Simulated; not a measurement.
# AgO12, r2SCAN: a self-consistent calculation at fixed positions

Program: an electronic-structure code (development build), plane waves with its own PAW datasets. The system is an isolated atom, molecule or cluster in a periodic box.

## Input

Lengths are in Å, energies in eV and positions fractional. Keys for the starting density, mixing and convergence are left out.

```yaml
crystal:
  lattice:
    - [15.505637, 0.0, 0.0]
    - [0.0, 16.13431, 0.0]
    - [0.0, 0.0, 15.54162]
  atoms:
    - { symbol: Ag, position: [0.511324565, 0.496894043, 0.486954741] }
    - { symbol: O, position: [0.654444483, 0.398253733, 0.535707018] }
    - { symbol: O, position: [0.555962658, 0.332090947, 0.439565112] }
    - { symbol: O, position: [0.652264239, 0.436891843, 0.387258174] }
    - { symbol: O, position: [0.402160332, 0.360447229, 0.447435637] }
    - { symbol: O, position: [0.345555517, 0.453864159, 0.552692039] }
    - { symbol: O, position: [0.346448315, 0.491509042, 0.403804036] }
    - { symbol: O, position: [0.596076777, 0.57413339, 0.344755454] }
    - { symbol: O, position: [0.541927193, 0.667909053, 0.449036385] }
    - { symbol: O, position: [0.445341989, 0.600416544, 0.353215566] }
    - { symbol: O, position: [0.596387784, 0.495467981, 0.645043697] }
    - { symbol: O, position: [0.447449419, 0.520991168, 0.655244546] }
    - { symbol: O, position: [0.543090524, 0.627713151, 0.604772805] }
kpoints:
  mp_grid: { grid: [1, 1, 1], shift: [0.0, 0.0, 0.0] }
magnetization:
  spin_polarized: true
scf:
  occupations: { method: fermi_dirac }
hamiltonian:
  pseudopotentials: { kind: paw }
  xc: r2scan
basis:
  ecutwfc: 500
```

## Result

- Free energy: -14366.4058 eV per cell, -1105.1081 eV per atom (its zero depends on the PAW datasets)
- Energy extrapolated to zero smearing: -14366.3676 eV per cell
- Valence electrons: 91
- k-points at the start of the run: 1
- Spin: collinear
- Total spin moment of the cell: about 11.2 μB

Electrons near each atom are the smooth valence density's integral over a sphere (radii in Å: Ag 1.40, O 0.95). The spheres may overlap, only waves up to 11 Å⁻¹ are summed, and the values aren't ionic charges. The spin moments are the program's own, from other spheres that don't overlap.

| Atom | Electrons | Spin moment, μB |
|---|---|---|
| Ag 1 | 17.62 | 0.02 |
| O 2 | 5.07 | 1.73 |
| O 3 | 5.06 | 1.82 |
| O 4 | 5.05 | 1.84 |
| O 5 | 5.05 | 1.82 |
| O 6 | 5.07 | 1.71 |
| O 7 | 5.05 | 1.83 |
| O 8 | 5.05 | 1.84 |
| O 9 | 5.07 | 1.73 |
| O 10 | 5.06 | 1.81 |
| O 11 | 5.05 | -1.79 |
| O 12 | 5.04 | -1.81 |
| O 13 | 5.04 | -1.80 |

Long-wave Fourier components of the smooth valence density, as its integral over the cell times exp(-iG·r), in electrons:

| h k l | d, Å | Re | Im |
|---|---|---|---|
| 0 1 0 | 16.134 | -76.0 | -1.75 |
| 0 0 1 | 15.542 | -74.5 | -7.92 |
| 1 0 0 | 15.506 | -74.7 | 5.80 |
| 0 1 1 | 11.193 | 61.5 | 9.11 |
| 0 1 -1 | 11.193 | 61.9 | -0.59 |
| 1 1 0 | 11.180 | 61.7 | -5.33 |
| 1 -1 0 | 11.180 | 62.0 | -1.87 |
| 1 0 1 | 10.977 | 61.5 | 1.63 |
| 1 0 -1 | 10.977 | 60.9 | -9.78 |
| 1 1 1 | 9.076 | -50.1 | -2.05 |
| 1 1 -1 | 9.076 | -50.0 | 4.66 |
| 1 -1 1 | 9.076 | -50.9 | 0.36 |
| 1 -1 -1 | 9.076 | -50.0 | 5.67 |
| 0 2 0 | 8.067 | 42.9 | 2.73 |

This state isn't known to be the ground state.
